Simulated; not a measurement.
# Rb2MoNaF5P, a composed functional +U: a self-consistent calculation at fixed positions

Program: an electronic-structure code (development build), plane waves with its own PAW datasets. The cell is a crystal's, with a point defect. It was generated, and needn't be a real material.

## Input

Lengths are in Å, energies in eV and positions fractional. Keys for the starting density, mixing and convergence are left out.

```yaml
crystal:
  lattice:
    - [-0.007419, 4.35598, 4.385625]
    - [4.278222, 0.01941, 4.358797]
    - [4.335255, 4.386184, -0.037623]
  atoms:
    - { symbol: Rb, position: [0.269134, 0.224407, 0.254035] }
    - { symbol: Rb, position: [0.746159, 0.793896, 0.762716] }
    - { symbol: Mo, position: [0.960444, 0.980023, 0.052426] }
    - { symbol: Na, position: [0.502302, 0.439284, 0.526648] }
    - { symbol: F, position: [0.733749, 0.250173, 0.212245] }
    - { symbol: F, position: [0.23203, 0.788274, 0.24383] }
    - { symbol: P, position: [0.21089, 0.778103, 0.777555] }
    - { symbol: F, position: [0.761558, 0.231504, 0.788131] }
    - { symbol: F, position: [0.263391, 0.23031, 0.75209] }
    - { symbol: F, position: [0.80051, 0.757138, 0.209338] }
kpoints:
  mp_grid: { grid: [4, 4, 4], shift: [0.0, 0.0, 0.0] }
magnetization:
  spin_polarized: false
scf:
  occupations: { method: gaussian, width: 0.0757 }
  lower_state_search: "off"
hamiltonian:
  pseudopotentials: { kind: paw }
  xc: { exchange: pbe, correlation: pbe }
  hubbard:
    projectors: all-electron-ortho-atomic
    sites: [{ species: Mo, l: d, u: 2.81, j: 0.7 }]
basis:
  ecutwfc: 420
```

## Result

- Free energy: -17775.3256 eV per cell, -1777.5326 eV per atom (its zero depends on the PAW datasets)
- Energy extrapolated to zero smearing: -17775.3060 eV per cell
- Valence electrons: 81
- k-points at the start of the run: 36
- Spin: not polarised

Electrons near each atom are the smooth valence density's integral over a sphere (radii in Å: Rb 1.40, Mo 1.40, Na 1.40, F 0.96, P 1.39). The spheres may overlap, only waves up to 11 Å⁻¹ are summed, and the values aren't ionic charges.

| Atom | Electrons |
|---|---|
| Rb 1 | 7.50 |
| Rb 2 | 7.51 |
| Mo 3 | 13.97 |
| Na 4 | 8.66 |
| F 5 | 6.79 |
| F 6 | 6.71 |
| P 7 | 5.00 |
| F 8 | 6.73 |
| F 9 | 6.70 |
| F 10 | 6.91 |

Eigenvalues of the Hubbard occupation matrices (for one spin):

- Mo 3 4d: 0.26 0.41 0.49 0.52 0.60

Long-wave Fourier components of the smooth valence density, as its integral over the cell times exp(-iG·r), in electrons:

| h k l | d, Å | Re | Im |
|---|---|---|---|
| 0 0 1 | 5.076 | 8.68 | -4.61 |
| 1 0 0 | 5.029 | 4.65 | 5.10 |
| 1 1 1 | 5.018 | 5.08 | -3.36 |
| 0 1 0 | 4.987 | 10.3 | -4.72 |
| 1 1 0 | 4.391 | 14.7 | 10.0 |
| 1 0 1 | 4.361 | 15.2 | 1.35 |
| 0 1 1 | 4.310 | 21.5 | 0.58 |
| 1 0 -1 | 3.099 | 15.5 | 9.92 |
| 0 1 -1 | 3.098 | 7.30 | 6.13 |
| 2 1 1 | 3.091 | 8.03 | 8.45 |
| 1 1 2 | 3.083 | 16.5 | -2.54 |
| 1 2 1 | 3.053 | 13.7 | -0.06 |
| 1 -1 0 | 3.048 | 14.9 | -6.63 |
| 1 1 -1 | 2.657 | 0.71 | 6.06 |

This state isn't known to be the ground state.
